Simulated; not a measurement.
# Pb3Pd9, r2SCAN: a self-consistent calculation at fixed positions

Program: an electronic-structure code (development build), plane waves with its own PAW datasets. The cell is a slab in vacuum. It was generated, and needn't be a real material.

## Input

Lengths are in Å, energies in eV and positions fractional. Keys for the starting density, mixing and convergence are left out.

```yaml
crystal:
  lattice:
    - [3.883483, 0.0, 0.0]
    - [0.070655, 4.040751, 0.0]
    - [0.0, 0.0, 22.075024]
  atoms:
    - { symbol: Pb, position: [0.964949, 0.003016, 0.049] }
    - { symbol: Pb, position: [0.961701, 0.980914, 0.22329] }
    - { symbol: Pb, position: [0.928023, 0.994988, 0.389096] }
    - { symbol: Pd, position: [0.489873, 0.464343, 0.047909] }
    - { symbol: Pd, position: [0.507698, 0.510558, 0.212088] }
    - { symbol: Pd, position: [0.489598, 0.527678, 0.390096] }
    - { symbol: Pd, position: [0.952897, 0.4937, 0.127551] }
    - { symbol: Pd, position: [0.950364, 0.501638, 0.305684] }
    - { symbol: Pd, position: [0.875442, 0.435212, 0.485264] }
    - { symbol: Pd, position: [0.508097, 0.991473, 0.138091] }
    - { symbol: Pd, position: [0.457618, 0.029134, 0.304331] }
    - { symbol: Pd, position: [0.401933, 0.991907, 0.478502] }
kpoints:
  mp_grid: { grid: [5, 5, 1], shift: [0.5, 0.5, 0.0] }
magnetization:
  spin_polarized: false
scf:
  occupations: { method: fermi_dirac, width: 0.0887 }
  lower_state_search: "off"
hamiltonian:
  pseudopotentials: { kind: paw }
  xc: r2scan
basis:
  ecutwfc: 500
```

## Result

- Free energy: -98632.5733 eV per cell, -8219.3811 eV per atom (its zero depends on the PAW datasets)
- Energy extrapolated to zero smearing: -98632.5041 eV per cell
- Valence electrons: 204
- k-points at the start of the run: 13
- Spin: not polarised

Electrons near each atom are the smooth valence density's integral over a sphere (radii in Å: Pb 1.40, Pd 1.40). The spheres may overlap, only waves up to 11 Å⁻¹ are summed, and the values aren't ionic charges.

| Atom | Electrons |
|---|---|
| Pb 1 | 12.26 |
| Pb 2 | 12.41 |
| Pb 3 | 12.36 |
| Pd 4 | 17.45 |
| Pd 5 | 17.65 |
| Pd 6 | 17.60 |
| Pd 7 | 17.68 |
| Pd 8 | 17.64 |
| Pd 9 | 17.25 |
| Pd 10 | 17.69 |
| Pd 11 | 17.65 |
| Pd 12 | 17.29 |

Long-wave Fourier components of the smooth valence density, as the integral over the cell of the density times exp(-iG·r), in electrons:

| h k l | d, Å | Re | Im |
|---|---|---|---|
| 0 0 1 | 22.075 | -11.2 | -125 |
| 0 0 2 | 11.037 | 6.44 | -4.26 |
| 0 0 3 | 7.358 | -14.2 | -38.8 |
| 0 0 4 | 5.519 | 5.56 | -6.77 |
| 0 0 5 | 4.415 | -22.3 | -15.5 |
| 0 1 0 | 4.041 | -12.0 | -5.55 |
| 0 1 1 | 3.975 | -3.60 | 7.84 |
| 0 1 -1 | 3.975 | -4.16 | -6.12 |
| 1 0 0 | 3.883 | -17.0 | 14.4 |
| 1 0 1 | 3.824 | 8.63 | 11.4 |
| 1 0 -1 | 3.824 | -9.35 | -10.5 |
| 0 1 2 | 3.795 | -2.99 | -4.41 |
| 0 1 -2 | 3.795 | -0.62 | -9.44 |
| 0 0 6 | 3.679 | 17.0 | 3.95 |

This state isn't known to be the ground state.
